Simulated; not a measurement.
# Cs2NaCrF6, a composed functional: a self-consistent calculation at fixed positions

Program: an electronic-structure code (development build), plane waves with its own PAW datasets. The cell is a known structure type with other elements put in, at an estimated volume. It was generated, and needn't be a real material.

## Input

Lengths are in Å, energies in eV and positions fractional. Keys for the starting density, mixing and convergence are left out.

```yaml
crystal:
  lattice:
    - [0.0, 4.208413, 4.208413]
    - [4.208413, 0.0, 4.208413]
    - [4.208413, 4.208413, 0.0]
  atoms:
    - { symbol: Cs, position: [0.25, 0.25, 0.25] }
    - { symbol: Cs, position: [0.75, 0.75, 0.75] }
    - { symbol: Na, position: [0.5, 0.5, 0.5] }
    - { symbol: Cr, position: [0.0, 0.0, 0.0] }
    - { symbol: F, position: [0.77, 0.23, 0.23] }
    - { symbol: F, position: [0.23, 0.77, 0.23] }
    - { symbol: F, position: [0.23, 0.77, 0.77] }
    - { symbol: F, position: [0.77, 0.23, 0.77] }
    - { symbol: F, position: [0.23, 0.23, 0.77] }
    - { symbol: F, position: [0.77, 0.77, 0.23] }
kpoints:
  mp_grid: { grid: [4, 4, 4], shift: [0.0, 0.0, 0.0] }
magnetization:
  spin_polarized: false
scf:
  occupations: { method: fermi_dirac, width: 0.091 }
  lower_state_search: "off"
hamiltonian:
  pseudopotentials: { kind: paw }
  xc: { exchange: r2scan, correlation: pbe }
basis:
  ecutwfc: 500
```

## Result

- Free energy: -21111.3628 eV per cell, -2111.1363 eV per atom (its zero depends on the PAW datasets)
- Energy extrapolated to zero smearing: -21111.1762 eV per cell
- Valence electrons: 83
- k-points at the start of the run: 8
- Spin: not polarised

Electrons near each atom are the smooth valence density's integral over a sphere (radii in Å: Cs 1.40, Na 1.40, Cr 1.40, F 0.96). The spheres may overlap, only waves up to 11 Å⁻¹ are summed, and the values aren't ionic charges.

| Atom | Electrons |
|---|---|
| Cs 1 | 6.75 |
| Cs 2 | 6.75 |
| Na 3 | 8.43 |
| Cr 4 | 14.10 |
| F 5 | 6.77 |
| F 6 | 6.77 |
| F 7 | 6.77 |
| F 8 | 6.77 |
| F 9 | 6.77 |
| F 10 | 6.77 |

Long-wave Fourier components of the smooth valence density, as the integral over the cell of the density times exp(-iG·r), in electrons:

| h k l | d, Å | Re | Im |
|---|---|---|---|
| 0 0 1 | 4.859 | 8.64 | 0.00 |
| 0 1 0 | 4.859 | 8.64 | 0.00 |
| 1 0 0 | 4.859 | 8.64 | 0.00 |
| 1 1 1 | 4.859 | 8.64 | 0.00 |
| 0 1 1 | 4.208 | 21.3 | 0.00 |
| 1 0 1 | 4.208 | 21.3 | 0.00 |
| 1 1 0 | 4.208 | 21.3 | 0.00 |
| 0 1 -1 | 2.976 | 11.3 | 0.00 |
| 1 0 -1 | 2.976 | 11.3 | 0.00 |
| 1 1 2 | 2.976 | 11.3 | 0.00 |
| 1 2 1 | 2.976 | 11.3 | 0.00 |
| 1 -1 0 | 2.976 | 11.3 | 0.00 |
| 2 1 1 | 2.976 | 11.3 | 0.00 |
| 0 1 2 | 2.538 | 0.84 | 0.00 |

This state isn't known to be the ground state. Spin polarisation was switched off, and a magnetic state may lie much lower.
